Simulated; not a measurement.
# O6Ge2Pt2, r2SCAN: a self-consistent calculation at fixed positions

Program: an electronic-structure code (development build), plane waves with its own PAW datasets. The cell is a known structure type with other elements put in, at an estimated volume, with no exact symmetry. It was generated, and needn't be a real material.

## Input

Lengths are in Å, energies in eV and positions fractional. Keys for the starting density, mixing and convergence are left out.

```yaml
crystal:
  lattice:
    - [4.8168954, 0.00368054, 0.00087145]
    - [0.0064807, 8.45289652, 0.01379111]
    - [0.00053261, 0.00478848, 2.93053101]
  atoms:
    - { symbol: O, position: [0.848304, 0.256125, 0.972668] }
    - { symbol: O, position: [0.119739, 0.756965, 0.993454] }
    - { symbol: O, position: [0.274356, 0.09267, 0.474629] }
    - { symbol: O, position: [0.709376, 0.912659, 0.493851] }
    - { symbol: O, position: [0.292946, 0.413481, 0.533091] }
    - { symbol: O, position: [0.71967, 0.590989, 0.5215] }
    - { symbol: Ge, position: [0.070252, 0.254178, 0.520949] }
    - { symbol: Ge, position: [0.916621, 0.746734, 0.484032] }
    - { symbol: Pt, position: [0.498092, 0.994786, 0.969736] }
    - { symbol: Pt, position: [0.520921, 0.499808, 0.98641] }
kpoints:
  mp_grid: { grid: [4, 2, 6], shift: [0.0, 0.5, 0.5] }
magnetization:
  spin_polarized: false
scf:
  occupations: { method: fermi_dirac }
  lower_state_search: "off"
hamiltonian:
  pseudopotentials: { kind: paw }
  xc: r2scan
basis:
  ecutwfc: 500
```

## Result

- Free energy: -37083.1002 eV per cell, -3708.3100 eV per atom (its zero depends on the PAW datasets)
- Energy extrapolated to zero smearing: -37083.1001 eV per cell
- Valence electrons: 100
- k-points at the start of the run: 24
- Spin: not polarised

Electrons near each atom are the smooth valence density's integral over a sphere (radii in Å: O 0.95, Ge 1.40, Pt 1.40). The spheres may overlap, only waves up to 11 Å⁻¹ are summed, and the values aren't ionic charges.

| Atom | Electrons |
|---|---|
| O 1 | 5.78 |
| O 2 | 5.82 |
| O 3 | 5.93 |
| O 4 | 5.99 |
| O 5 | 5.94 |
| O 6 | 6.09 |
| Ge 7 | 15.08 |
| Ge 8 | 15.50 |
| Pt 9 | 17.64 |
| Pt 10 | 17.78 |

Long-wave Fourier components of the smooth valence density, as its integral over the cell times exp(-iG·r), in electrons:

| h k l | d, Å | Re | Im |
|---|---|---|---|
| 0 1 0 | 8.453 | -0.61 | 0.50 |
| 1 0 0 | 4.817 | -6.05 | 3.23 |
| 0 2 0 | 4.226 | 3.85 | 1.60 |
| 1 1 0 | 4.188 | -13.3 | -2.38 |
| 1 -1 0 | 4.182 | 12.7 | -2.10 |
| 1 2 0 | 3.179 | -47.1 | -0.73 |
| 1 -2 0 | 3.175 | -47.6 | 0.88 |
| 0 0 1 | 2.930 | -5.94 | 4.82 |
| 0 3 0 | 2.818 | 0.96 | 0.98 |
| 0 1 1 | 2.772 | 2.74 | -0.57 |
| 0 1 -1 | 2.766 | -2.19 | 1.26 |
| 1 0 1 | 2.504 | -24.4 | -1.03 |
| 1 0 -1 | 2.503 | -24.7 | 2.67 |
| 1 3 0 | 2.434 | -11.2 | -1.03 |

This state isn't known to be the ground state.
